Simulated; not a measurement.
# Zn2AuCu, PBE: a self-consistent calculation at fixed positions

Program: an electronic-structure code (development build), plane waves with its own PAW datasets. The cell is strained, with displaced atoms. It was generated, and needn't be a real material.

## Input

Lengths are in Å, energies in eV and positions fractional. Keys for the starting density, mixing and convergence are left out.

```yaml
crystal:
  lattice:
    - [-0.05294, 3.155795, 3.040664]
    - [3.100777, -0.033426, 3.021149]
    - [3.062521, 3.098025, 0.00483]
  atoms:
    - { symbol: Zn, position: [0.250707, 0.333036, 0.259427] }
    - { symbol: Zn, position: [0.762437, 0.739868, 0.732117] }
    - { symbol: Au, position: [0.985885, 0.073838, 0.963003] }
    - { symbol: Cu, position: [0.605969, 0.567176, 0.400827] }
kpoints:
  mp_grid: { grid: [5, 5, 5], shift: [0.0, 0.0, 0.0] }
magnetization:
  spin_polarized: false
scf:
  occupations: { method: fermi_dirac, width: 0.0266 }
  lower_state_search: "off"
hamiltonian:
  pseudopotentials: { kind: paw }
  xc: pbe
basis:
  ecutwfc: 420
```

## Result

- Free energy: -26412.5363 eV per cell, -6603.1341 eV per atom (its zero depends on the PAW datasets)
- Energy extrapolated to zero smearing: -26412.5352 eV per cell
- Valence electrons: 62
- k-points at the start of the run: 63
- Spin: not polarised

Electrons near each atom are the smooth valence density's integral over a sphere (radii in Å: Zn 1.40, Au 1.40, Cu 1.40). The spheres may overlap, only waves up to 11 Å⁻¹ are summed, and the values aren't ionic charges.

| Atom | Electrons |
|---|---|
| Zn 1 | 11.47 |
| Zn 2 | 11.53 |
| Au 3 | 18.01 |
| Cu 4 | 18.62 |

Long-wave Fourier components of the smooth valence density, as its integral over the cell times exp(-iG·r), in electrons:

| h k l | d, Å | Re | Im |
|---|---|---|---|
| 1 0 0 | 3.620 | 1.80 | 10.9 |
| 0 1 0 | 3.589 | -7.46 | 1.61 |
| 1 1 1 | 3.540 | 5.21 | 3.62 |
| 0 0 1 | 3.533 | -1.27 | -6.07 |
| 1 0 1 | 3.143 | 9.15 | 3.47 |
| 0 1 1 | 3.107 | 10.6 | 3.42 |
| 1 1 0 | 3.028 | 1.94 | -13.0 |
| 1 -1 0 | 2.242 | 32.0 | 3.85 |
| 2 1 1 | 2.189 | 25.7 | -15.1 |
| 1 1 2 | 2.178 | 32.0 | -0.05 |
| 1 0 -1 | 2.174 | 24.7 | -13.7 |
| 0 1 -1 | 2.172 | 25.0 | -18.9 |
| 1 2 1 | 2.164 | 23.8 | -18.8 |
| 2 0 1 | 1.907 | -2.26 | 9.69 |

This state isn't known to be the ground state.
